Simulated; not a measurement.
# SbTbMo, PBE: a self-consistent calculation at fixed positions

Program: an electronic-structure code (development build), plane waves with its own PAW datasets. The cell is a known structure type with other elements put in, then strained and with its atoms displaced. It was generated, and needn't be a real material.

## Input

Lengths are in Å, energies in eV and positions fractional. Keys for the starting density, mixing and convergence are left out.

```yaml
crystal:
  lattice:
    - [0.010629, 3.169154, 3.169871]
    - [3.184742, -0.013401, 3.193901]
    - [3.176163, 3.184606, -0.004823]
  atoms:
    - { symbol: Sb, position: [0.061656, 0.911946, 0.075205] }
    - { symbol: Tb, position: [0.505959, 0.483263, 0.525187] }
    - { symbol: Mo, position: [0.255219, 0.215772, 0.277043] }
kpoints:
  mp_grid: { grid: [5, 5, 5], shift: [0.0, 0.5, 0.5] }
magnetization:
  spin_polarized: false
scf:
  occupations: { method: fermi_dirac }
  lower_state_search: "off"
hamiltonian:
  pseudopotentials: { kind: paw }
  xc: pbe
basis:
  ecutwfc: 420
```

## Result

- Free energy: -21378.0181 eV per cell, -7126.0060 eV per atom (its zero depends on the PAW datasets)
- Energy extrapolated to zero smearing: -21377.6843 eV per cell
- Valence electrons: 48
- k-points at the start of the run: 63
- Spin: not polarised

Electrons near each atom are the smooth valence density's integral over a sphere (radii in Å: Sb 1.40, Tb 1.40, Mo 1.40). The spheres may overlap, only waves up to 11 Å⁻¹ are summed, and the values aren't ionic charges.

| Atom | Electrons |
|---|---|
| Sb 1 | 13.46 |
| Tb 2 | 17.26 |
| Mo 3 | 13.03 |

Long-wave Fourier components of the smooth valence density, as its integral over the cell times exp(-iG·r), in electrons:

| h k l | d, Å | Re | Im |
|---|---|---|---|
| 0 1 0 | 3.691 | -2.55 | -5.11 |
| 0 0 1 | 3.678 | -5.59 | -11.8 |
| 1 1 1 | 3.670 | -3.63 | 7.42 |
| 1 0 0 | 3.654 | -4.09 | -12.7 |
| 1 1 0 | 3.184 | 13.2 | 0.86 |
| 1 0 1 | 3.183 | 9.89 | -7.77 |
| 0 1 1 | 3.175 | 13.2 | -0.27 |
| 0 1 -1 | 2.262 | 17.1 | 10.1 |
| 1 2 1 | 2.255 | 20.6 | 2.96 |
| 1 1 2 | 2.249 | 18.6 | -7.72 |
| 1 -1 0 | 2.247 | 17.9 | -7.96 |
| 1 0 -1 | 2.242 | 20.8 | 2.37 |
| 2 1 1 | 2.241 | 19.2 | -5.50 |
| 1 2 0 | 1.927 | -4.61 | 6.09 |

This state isn't known to be the ground state.
